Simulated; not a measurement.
# LaSe, a composed functional: a self-consistent calculation at fixed positions

Program: an electronic-structure code (development build), plane waves with its own PAW datasets. The cell is a known structure type with other elements put in, then strained and with its atoms displaced. It was generated, and needn't be a real material.

## Input

Lengths are in Å, energies in eV and positions fractional. Keys for the starting density, mixing and convergence are left out.

```yaml
crystal:
  lattice:
    - [-0.000122, 2.937463, 2.937895]
    - [2.940116, -0.002474, 2.940247]
    - [2.937886, 2.937585, -0.000244]
  atoms:
    - { symbol: La, position: [0.52694, 0.490139, 0.495539] }
    - { symbol: Se, position: [0.984036, 0.025449, 0.009574] }
kpoints:
  mp_grid: { grid: [5, 5, 5], shift: [0.0, 0.0, 0.0] }
magnetization:
  spin_polarized: false
scf:
  occupations: { method: fermi_dirac }
  lower_state_search: "off"
hamiltonian:
  pseudopotentials: { kind: paw }
  xc: { exchange: r2scan, correlation: pbesol }
basis:
  ecutwfc: 500
```

## Result

- Free energy: -11763.3244 eV per cell, -5881.6622 eV per atom (its zero depends on the PAW datasets)
- Energy extrapolated to zero smearing: -11763.3061 eV per cell
- Valence electrons: 27
- k-points at the start of the run: 63
- Spin: not polarised

Electrons near each atom are the smooth valence density's integral over a sphere (radii in Å: La 1.40, Se 1.40). The spheres may overlap, only waves up to 11 Å⁻¹ are summed, and the values aren't ionic charges.

| Atom | Electrons |
|---|---|
| La 1 | 8.33 |
| Se 2 | 15.38 |

Long-wave Fourier components of the smooth valence density, as its integral over the cell times exp(-iG·r), in electrons:

| h k l | d, Å | Re | Im |
|---|---|---|---|
| 0 1 0 | 3.396 | 6.83 | -2.19 |
| 0 0 1 | 3.393 | 6.95 | -0.85 |
| 1 0 0 | 3.393 | 6.98 | 2.01 |
| 1 1 1 | 3.393 | 6.90 | -1.03 |
| 1 1 0 | 2.939 | 14.6 | -1.06 |
| 0 1 1 | 2.939 | 14.4 | -2.02 |
| 1 0 1 | 2.939 | 14.6 | -0.11 |
| 0 1 -1 | 2.079 | 9.65 | -0.75 |
| 1 2 1 | 2.079 | 9.37 | -2.26 |
| 1 -1 0 | 2.079 | 9.37 | 1.73 |
| 1 0 -1 | 2.078 | 9.54 | 0.99 |
| 1 1 2 | 2.077 | 9.54 | -1.53 |
| 2 1 1 | 2.077 | 9.63 | -0.54 |
| 1 2 0 | 1.773 | 5.83 | -1.45 |

This state isn't known to be the ground state.
